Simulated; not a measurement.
# Mn2Ir2, r2SCAN: a self-consistent calculation at fixed positions

Program: an electronic-structure code (development build), plane waves with its own PAW datasets. The cell matches entry 1537920 of the Crystallography Open Database, at 1.030 times its volume per atom.

## Input

Lengths are in Å, energies in eV and positions fractional. Keys for the starting density, mixing and convergence are left out.

```yaml
crystal:
  lattice:
    - [3.893657, 0.0, 0.0]
    - [0.0, 3.893657, 0.0]
    - [0.0, 0.0, 3.679531]
  atoms:
    - { symbol: Mn, position: [0.0, 0.5, 0.5] }
    - { symbol: Mn, position: [0.5, 0.0, 0.5] }
    - { symbol: Ir, position: [0.0, 0.0, 0.0] }
    - { symbol: Ir, position: [0.5, 0.5, 0.0] }
kpoints:
  mp_grid: { grid: [5, 5, 5], shift: [0.5, 0.5, 0.5] }
magnetization:
  spin_polarized: false
scf:
  occupations: { method: gaussian, width: 0.0162 }
  lower_state_search: "off"
hamiltonian:
  pseudopotentials: { kind: paw }
  xc: r2scan
basis:
  ecutwfc: 500
```

## Result

- Free energy: -31704.1513 eV per cell, -7926.0378 eV per atom (its zero depends on the PAW datasets)
- Energy extrapolated to zero smearing: -31704.1506 eV per cell
- Valence electrons: 64
- k-points at the start of the run: 18
- Spin: not polarised

Electrons near each atom are the smooth valence density's integral over a sphere (radii in Å: Mn 1.40, Ir 1.40). The spheres may overlap, only waves up to 11 Å⁻¹ are summed, and the values aren't ionic charges.

| Atom | Electrons |
|---|---|
| Mn 1 | 14.69 |
| Mn 2 | 14.69 |
| Ir 3 | 16.05 |
| Ir 4 | 16.05 |

Long-wave Fourier components of the smooth valence density, as its integral over the cell times exp(-iG·r), in electrons:

| h k l | d, Å | Re | Im |
|---|---|---|---|
| 0 0 1 | 3.679 | 0.31 | 0.00 |
| 1 1 0 | 2.753 | -1.48 | 0.00 |
| 1 -1 0 | 2.753 | -1.48 | 0.00 |
| 1 1 1 | 2.204 | 29.6 | 0.00 |
| 1 1 -1 | 2.204 | 29.6 | 0.00 |
| 1 -1 1 | 2.204 | 29.6 | 0.00 |
| 1 -1 -1 | 2.204 | 29.6 | 0.00 |
| 0 2 0 | 1.947 | 25.2 | 0.00 |
| 2 0 0 | 1.947 | 25.2 | 0.00 |
| 0 0 2 | 1.840 | 23.1 | 0.00 |
| 0 2 1 | 1.721 | -4.22 | 0.00 |
| 0 2 -1 | 1.721 | -4.22 | 0.00 |
| 2 0 1 | 1.721 | -4.22 | 0.00 |
| 2 0 -1 | 1.721 | -4.22 | 0.00 |

This state isn't known to be the ground state.
